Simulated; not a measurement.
# Sb4Nb2, r2SCAN0: a self-consistent calculation at fixed positions

Program: an electronic-structure code (development build), plane waves with its own PAW datasets. The cell is strained, with displaced atoms. It was generated, and needn't be a real material.

## Input

Lengths are in Å, energies in eV and positions fractional. Keys for the starting density, mixing and convergence are left out.

```yaml
crystal:
  lattice:
    - [0.084851, 3.593209, 0.014781]
    - [5.091934, -1.677182, 0.052019]
    - [-0.993719, 1.745139, -7.175099]
  atoms:
    - { symbol: Sb, position: [0.461266, 0.741678, 0.871939] }
    - { symbol: Sb, position: [0.620185, 0.302743, 0.112162] }
    - { symbol: Sb, position: [0.843506, 0.23323, 0.547629] }
    - { symbol: Sb, position: [0.143582, 0.765398, 0.473431] }
    - { symbol: Nb, position: [0.147986, 0.117366, 0.81332], spin: 1.0 }
    - { symbol: Nb, position: [0.864855, 0.882688, 0.182594], spin: 1.0 }
kpoints:
  mp_grid: { grid: [3, 2, 2], shift: [0, 0, 0] }
magnetization:
  spin_polarized: true
scf:
  occupations: { method: fermi_dirac }
hamiltonian:
  pseudopotentials: { kind: paw }
  xc: r2scan0
basis:
  ecutwfc: 500
```

## Result

The hybrid ran on the mesh above. Its free energy and density were then corrected to a 5×4×3 mesh, by adding the change that an r2SCAN run showed between the two meshes.

- Free energy: -35123.1126 eV per cell, -5853.8521 eV per atom (its zero depends on the PAW datasets)
- Valence electrons: 86
- k-points at the start of the run: 8
- Spin: collinear, with every site's spin moment under 0.01 μB

Electrons near each atom are the smooth valence density's integral over a sphere (radii in Å: Sb 1.40, Nb 1.40). The spheres may overlap, only waves up to 11 Å⁻¹ are summed, and the values aren't ionic charges.

| Atom | Electrons |
|---|---|
| Sb 1 | 13.33 |
| Sb 2 | 13.27 |
| Sb 3 | 13.27 |
| Sb 4 | 13.23 |
| Nb 5 | 11.48 |
| Nb 6 | 11.25 |

Long-wave Fourier components of the smooth valence density, as its integral over the cell times exp(-iG·r), in electrons:

| h k l | d, Å | Re | Im |
|---|---|---|---|
| 0 0 1 | 7.170 | 2.64 | 2.84 |
| 0 1 0 | 5.069 | 12.8 | 0.61 |
| 0 1 -1 | 4.477 | -1.52 | -2.78 |
| 0 1 1 | 3.868 | 1.20 | 1.61 |
| 0 0 2 | 3.585 | 8.14 | -2.51 |
| 1 0 0 | 3.385 | 4.49 | 4.39 |
| 1 0 1 | 3.295 | -5.94 | 1.23 |
| 1 -1 1 | 3.282 | 2.15 | 0.62 |
| 1 -1 0 | 3.219 | -5.26 | -0.42 |
| 0 1 -2 | 3.166 | 13.2 | -2.55 |
| 1 0 -1 | 2.870 | -28.3 | 4.59 |
| 1 -1 2 | 2.794 | -29.3 | 1.01 |
| 0 1 2 | 2.735 | -22.2 | 1.39 |
| 1 0 2 | 2.714 | 22.8 | -2.35 |

This state isn't known to be the ground state.
